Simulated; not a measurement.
# Yb4H8Cd2Mg2, PBE: a self-consistent calculation at fixed positions

Program: an electronic-structure code (development build), plane waves with its own PAW datasets. The cell is a stack of two films. It was generated, and needn't be a real material.

## Input

Lengths are in Å, energies in eV and positions fractional. Keys for the starting density, mixing and convergence are left out.

```yaml
crystal:
  lattice:
    - [5.58148, -0.017081, -0.000279]
    - [-0.019486, 6.348102, 0.01085]
    - [-0.000352, 0.011964, 7.013686]
  atoms:
    - { symbol: Yb, position: [0.213544, 0.399209, 0.417277] }
    - { symbol: Yb, position: [0.748651, 0.409144, 0.144492] }
    - { symbol: Yb, position: [0.216416, 0.901215, 0.150296] }
    - { symbol: Yb, position: [0.715479, 0.92945, 0.432233] }
    - { symbol: H, position: [0.18849, 0.984753, 0.431854] }
    - { symbol: H, position: [0.714133, 0.830092, 0.137897] }
    - { symbol: H, position: [0.236121, 0.470209, 0.141266] }
    - { symbol: H, position: [0.708831, 0.318831, 0.428599] }
    - { symbol: H, position: [0.950117, 0.656283, 0.412246] }
    - { symbol: H, position: [0.998218, 0.134546, 0.135771] }
    - { symbol: H, position: [0.449716, 0.169674, 0.14044] }
    - { symbol: H, position: [0.448534, 0.648928, 0.429371] }
    - { symbol: Cd, position: [0.489221, 0.221007, 0.704996] }
    - { symbol: Cd, position: [0.126288, 0.567972, 0.878107] }
    - { symbol: Mg, position: [0.970713, 0.08031, 0.868914] }
    - { symbol: Mg, position: [0.634922, 0.707414, 0.679592] }
kpoints:
  mp_grid: { grid: [3, 3, 3], shift: [0.0, 0.5, 0.5] }
magnetization:
  spin_polarized: false
scf:
  occupations: { method: fermi_dirac }
  lower_state_search: "off"
hamiltonian:
  pseudopotentials: { kind: paw }
  xc: pbe
basis:
  ecutwfc: 420
```

## Result

- Free energy: -75662.3945 eV per cell, -4728.8997 eV per atom (its zero depends on the PAW datasets)
- Energy extrapolated to zero smearing: -75662.2452 eV per cell
- Valence electrons: 164
- k-points at the start of the run: 14
- Spin: not polarised

Electrons near each atom are the smooth valence density's integral over a sphere (radii in Å: Yb 1.40, H 0.66, Cd 1.40, Mg 1.40). The spheres may overlap, only waves up to 11 Å⁻¹ are summed, and the values aren't ionic charges.

| Atom | Electrons |
|---|---|
| Yb 1 | 22.13 |
| Yb 2 | 22.07 |
| Yb 3 | 22.20 |
| Yb 4 | 22.20 |
| H 5 | 0.63 |
| H 6 | 0.61 |
| H 7 | 0.65 |
| H 8 | 0.63 |
| H 9 | 0.65 |
| H 10 | 0.72 |
| H 11 | 0.64 |
| H 12 | 0.67 |
| Cd 13 | 18.80 |
| Cd 14 | 18.79 |
| Mg 15 | 8.97 |
| Mg 16 | 9.07 |

Long-wave Fourier components of the smooth valence density, as its integral over the cell times exp(-iG·r), in electrons:

| h k l | d, Å | Re | Im |
|---|---|---|---|
| 0 0 1 | 7.014 | -3.21 | -14.3 |
| 0 1 0 | 6.348 | -6.03 | -8.66 |
| 1 0 0 | 5.581 | 2.13 | -5.31 |
| 0 1 1 | 4.715 | -3.40 | 1.02 |
| 0 1 -1 | 4.699 | -13.3 | 8.62 |
| 1 0 -1 | 4.367 | 22.2 | 0.53 |
| 1 0 1 | 4.367 | 23.5 | -20.3 |
| 1 -1 0 | 4.204 | -8.68 | 0.78 |
| 1 1 0 | 4.179 | -7.83 | 20.2 |
| 1 -1 -1 | 3.610 | -21.8 | -44.5 |
| 1 -1 1 | 3.602 | -33.3 | -31.1 |
| 1 1 1 | 3.593 | 12.3 | -43.5 |
| 1 1 -1 | 3.587 | 63.9 | -18.6 |
| 0 0 2 | 3.507 | -5.15 | 2.49 |

This state isn't known to be the ground state.
